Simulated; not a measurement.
# MgBr2O2H4, r2SCAN: a self-consistent calculation at fixed positions

Program: an electronic-structure code (development build), plane waves with its own PAW datasets. The cell is disordered. It was generated, and needn't be a real material.

## Input

Lengths are in Å, energies in eV and positions fractional. Keys for the starting density, mixing and convergence are left out.

```yaml
crystal:
  lattice:
    - [6.176114, 0.116515, 0.182929]
    - [0.090175, 4.270982, -0.043598]
    - [0.292627, 0.986822, 5.174751]
  atoms:
    - { symbol: Mg, position: [0.966721, 0.614873, 0.886676] }
    - { symbol: Br, position: [0.568256, 0.768229, 0.423213] }
    - { symbol: Br, position: [0.101338, 0.018237, 0.318125] }
    - { symbol: O, position: [0.767253, 0.18381, 0.63734] }
    - { symbol: O, position: [0.425048, 0.501111, 0.049983] }
    - { symbol: H, position: [0.732618, 0.309796, 0.269285] }
    - { symbol: H, position: [0.753527, 0.074012, 0.048401] }
    - { symbol: H, position: [0.460013, 0.291738, 0.708677] }
    - { symbol: H, position: [0.513985, 0.998347, 0.950882] }
kpoints:
  mp_grid: { grid: [3, 4, 4], shift: [0.5, 0.5, 0.5] }
magnetization:
  spin_polarized: false
scf:
  occupations: { method: fermi_dirac }
  lower_state_search: "off"
hamiltonian:
  pseudopotentials: { kind: paw }
  xc: r2scan
basis:
  ecutwfc: 500
```

## Result

- Free energy: -8699.1272 eV per cell, -966.5697 eV per atom (its zero depends on the PAW datasets)
- Energy extrapolated to zero smearing: -8699.0511 eV per cell
- Valence electrons: 40
- k-points at the start of the run: 24
- Spin: not polarised

Electrons near each atom are the smooth valence density's integral over a sphere (radii in Å: Mg 1.40, Br 1.40, O 0.95, H 0.66). The spheres may overlap, only waves up to 11 Å⁻¹ are summed, and the values aren't ionic charges.

| Atom | Electrons |
|---|---|
| Mg 1 | 8.32 |
| Br 2 | 5.84 |
| Br 3 | 5.93 |
| O 4 | 5.31 |
| O 5 | 5.26 |
| H 6 | 0.40 |
| H 7 | 0.45 |
| H 8 | 0.39 |
| H 9 | 0.37 |

Long-wave Fourier components of the smooth valence density, as its integral over the cell times exp(-iG·r), in electrons:

| h k l | d, Å | Re | Im |
|---|---|---|---|
| 1 0 0 | 6.154 | 1.69 | 5.40 |
| 0 0 1 | 5.174 | 2.46 | 0.67 |
| 0 1 0 | 4.203 | -3.16 | 2.60 |
| 1 0 1 | 4.131 | -3.76 | 0.40 |
| 1 0 -1 | 3.809 | 8.37 | -8.53 |
| 0 1 1 | 3.584 | -9.41 | -0.63 |
| 1 1 0 | 3.511 | 3.72 | 2.76 |
| 1 -1 0 | 3.432 | -1.18 | 0.14 |
| 1 1 1 | 3.208 | -9.76 | 3.32 |
| 2 0 0 | 3.077 | 7.28 | 2.51 |
| 0 1 -1 | 3.014 | -10.7 | 6.97 |
| 1 -1 -1 | 2.998 | -2.34 | 4.05 |
| 2 0 1 | 2.746 | 3.08 | 7.06 |
| 1 -1 1 | 2.740 | 3.35 | -12.5 |

This state isn't known to be the ground state.
